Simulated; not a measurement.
# Si2, PBE: a self-consistent calculation at fixed positions

Program: an electronic-structure code (development build), plane waves with its own PAW datasets. The system is an isolated atom, molecule or cluster in a periodic box.

## Input

Lengths are in Å, energies in eV and positions fractional. Keys for the starting density, mixing and convergence are left out.

```yaml
crystal:
  lattice:
    - [6.733857, 0.0, 0.0]
    - [0.0, 11.525213, 0.0]
    - [0.0, 0.0, 10.247918]
  atoms:
    - { symbol: Si, position: [0.922068, 0.78373, 0.128182] }
    - { symbol: Si, position: [0.891504, 0.593838, 0.963319] }
kpoints:
  mp_grid: { grid: [1, 1, 1], shift: [0.0, 0.0, 0.0] }
magnetization:
  spin_polarized: false
scf:
  occupations: { method: fermi_dirac }
  lower_state_search: "off"
hamiltonian:
  pseudopotentials: { kind: paw }
  xc: pbe
basis:
  ecutwfc: 420
```

## Result

- Free energy: -1264.8895 eV per cell, -632.4448 eV per atom (its zero depends on the PAW datasets)
- Energy extrapolated to zero smearing: -1264.7427 eV per cell
- Valence electrons: 8
- k-points at the start of the run: 1
- Spin: not polarised

Electrons near each atom are the smooth valence density's integral over a sphere (radii in Å: Si 1.40). The spheres may overlap, only waves up to 11 Å⁻¹ are summed, and the values aren't ionic charges.

| Atom | Electrons |
|---|---|
| Si 1 | 2.62 |
| Si 2 | 2.62 |

Long-wave Fourier components of the smooth valence density, as its integral over the cell times exp(-iG·r), in electrons:

| h k l | d, Å | Re | Im |
|---|---|---|---|
| 0 1 0 | 11.525 | -2.24 | 5.54 |
| 0 0 1 | 10.248 | 5.88 | -1.74 |
| 0 1 1 | 7.658 | -0.27 | 2.79 |
| 0 1 -1 | 7.658 | -4.00 | 5.03 |
| 1 0 0 | 6.734 | 5.10 | 3.38 |
| 1 1 0 | 5.814 | -3.53 | 2.42 |
| 1 -1 0 | 5.814 | 0.98 | -4.80 |
| 0 2 0 | 5.763 | -1.43 | -1.38 |
| 1 0 1 | 5.628 | 4.24 | 1.30 |
| 1 0 -1 | 5.628 | 3.20 | 3.81 |
| 0 0 2 | 5.124 | 2.09 | -1.35 |
| 1 1 1 | 5.057 | -1.09 | 1.34 |
| 1 1 -1 | 5.057 | -4.68 | 1.51 |
| 1 -1 1 | 5.057 | -0.43 | -4.97 |

This state isn't known to be the ground state.
